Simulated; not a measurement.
# Ru3Zr3Si3, r2SCAN: a self-consistent calculation at fixed positions

Program: an electronic-structure code (development build), plane waves with its own PAW datasets. The cell is a slab in vacuum. It was generated, and needn't be a real material.

## Input

Lengths are in Å, energies in eV and positions fractional. Keys for the starting density, mixing and convergence are left out.

```yaml
crystal:
  lattice:
    - [6.479384, 0.0, 0.0]
    - [-0.011464, 3.511075, 0.0]
    - [0.0, 0.0, 19.048252]
  atoms:
    - { symbol: Ru, position: [0.932586, 0.990061, 0.117842] }
    - { symbol: Ru, position: [0.411554, 0.002216, 0.27906] }
    - { symbol: Ru, position: [0.303507, 0.012508, 0.039323] }
    - { symbol: Zr, position: [0.745497, 0.497907, 0.225381] }
    - { symbol: Zr, position: [0.250088, 0.494197, 0.175135] }
    - { symbol: Zr, position: [0.640121, 0.511188, 0.037425] }
    - { symbol: Si, position: [0.055942, 0.499447, 0.038489] }
    - { symbol: Si, position: [0.549837, 0.991075, 0.144138] }
    - { symbol: Si, position: [0.045378, 0.007487, 0.25048] }
kpoints:
  mp_grid: { grid: [3, 5, 1], shift: [0.5, 0.5, 0.0] }
magnetization:
  spin_polarized: false
scf:
  occupations: { method: fermi_dirac }
  lower_state_search: "off"
hamiltonian:
  pseudopotentials: { kind: paw }
  xc: r2scan
basis:
  ecutwfc: 500
```

## Result

- Free energy: -32174.6436 eV per cell, -3574.9604 eV per atom (its zero depends on the PAW datasets)
- Energy extrapolated to zero smearing: -32174.4997 eV per cell
- Valence electrons: 96
- k-points at the start of the run: 8
- Spin: not polarised

Electrons near each atom are the smooth valence density's integral over a sphere (radii in Å: Ru 1.40, Zr 1.40, Si 1.40). The spheres may overlap, only waves up to 11 Å⁻¹ are summed, and the values aren't ionic charges.

| Atom | Electrons |
|---|---|
| Ru 1 | 15.38 |
| Ru 2 | 15.03 |
| Ru 3 | 15.27 |
| Zr 4 | 10.11 |
| Zr 5 | 10.20 |
| Zr 6 | 9.99 |
| Si 7 | 3.77 |
| Si 8 | 3.83 |
| Si 9 | 3.63 |

Long-wave Fourier components of the smooth valence density, as its integral over the cell times exp(-iG·r), in electrons:

| h k l | d, Å | Re | Im |
|---|---|---|---|
| 0 0 1 | 19.048 | 48.8 | -62.7 |
| 0 0 2 | 9.524 | -7.95 | -39.3 |
| 1 0 0 | 6.479 | -7.46 | -8.51 |
| 0 0 3 | 6.349 | 1.81 | -4.94 |
| 1 0 1 | 6.134 | -2.34 | 1.21 |
| 1 0 -1 | 6.134 | 6.17 | -8.02 |
| 1 0 2 | 5.357 | 4.22 | -11.4 |
| 1 0 -2 | 5.357 | 2.09 | 8.62 |
| 0 0 4 | 4.762 | 15.3 | -16.3 |
| 1 0 3 | 4.535 | -15.5 | -17.8 |
| 1 0 -3 | 4.535 | -16.3 | 3.33 |
| 1 0 4 | 3.837 | -24.3 | 4.37 |
| 1 0 -4 | 3.837 | -13.1 | -14.4 |
| 0 0 5 | 3.810 | -1.50 | -21.0 |

This state isn't known to be the ground state.
